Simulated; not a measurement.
# Yb2Br4, PBE: a self-consistent calculation at fixed positions

Program: an electronic-structure code (development build), plane waves with its own PAW datasets. The cell is strained, with displaced atoms. It was generated, and needn't be a real material.

## Input

Lengths are in Å, energies in eV and positions fractional. Keys for the starting density, mixing and convergence are left out.

```yaml
crystal:
  lattice:
    - [6.808778, -0.012693, 0.038528]
    - [-0.013267, 6.98456, 0.057516]
    - [0.025395, 0.036269, 4.511322]
  atoms:
    - { symbol: Yb, position: [0.003468, 0.002629, 0.983015] }
    - { symbol: Yb, position: [0.483771, 0.524455, 0.500243] }
    - { symbol: Br, position: [0.278827, 0.34277, 0.004531] }
    - { symbol: Br, position: [0.744451, 0.674814, 0.022942] }
    - { symbol: Br, position: [0.738406, 0.137148, 0.472009] }
    - { symbol: Br, position: [0.245296, 0.837618, 0.504053] }
kpoints:
  mp_grid: { grid: [3, 3, 4], shift: [0.5, 0.5, 0.0] }
magnetization:
  spin_polarized: false
scf:
  occupations: { method: fermi_dirac }
  lower_state_search: "off"
hamiltonian:
  pseudopotentials: { kind: paw }
  xc: pbe
basis:
  ecutwfc: 420
```

## Result

- Free energy: -38733.8737 eV per cell, -6455.6456 eV per atom (its zero depends on the PAW datasets)
- Energy extrapolated to zero smearing: -38733.8638 eV per cell
- Valence electrons: 76
- k-points at the start of the run: 19
- Spin: not polarised

Electrons near each atom are the smooth valence density's integral over a sphere (radii in Å: Yb 1.40, Br 1.40). The spheres may overlap, only waves up to 11 Å⁻¹ are summed, and the values aren't ionic charges.

| Atom | Electrons |
|---|---|
| Yb 1 | 22.00 |
| Yb 2 | 22.03 |
| Br 3 | 6.12 |
| Br 4 | 6.12 |
| Br 5 | 6.09 |
| Br 6 | 6.15 |

Long-wave Fourier components of the smooth valence density, as the integral over the cell of the density times exp(-iG·r), in electrons:

| h k l | d, Å | Re | Im |
|---|---|---|---|
| 0 1 0 | 6.984 | 1.27 | 3.87 |
| 1 0 0 | 6.808 | -1.44 | -2.55 |
| 1 -1 0 | 4.885 | 40.5 | 5.10 |
| 1 1 0 | 4.866 | 40.1 | 0.33 |
| 0 0 1 | 4.511 | -0.09 | 0.56 |
| 0 1 1 | 3.817 | 27.7 | -1.51 |
| 1 0 1 | 3.780 | 37.3 | 3.62 |
| 0 1 -1 | 3.761 | 28.0 | -5.23 |
| 1 0 -1 | 3.741 | 34.5 | -0.45 |
| 0 2 0 | 3.492 | 29.1 | -5.96 |
| 2 0 0 | 3.404 | 21.1 | 3.16 |
| 1 1 1 | 3.341 | -10.7 | 2.35 |
| 1 -1 -1 | 3.319 | 12.0 | -6.51 |
| 1 -1 1 | 3.308 | 12.5 | -3.01 |

This state isn't known to be the ground state.
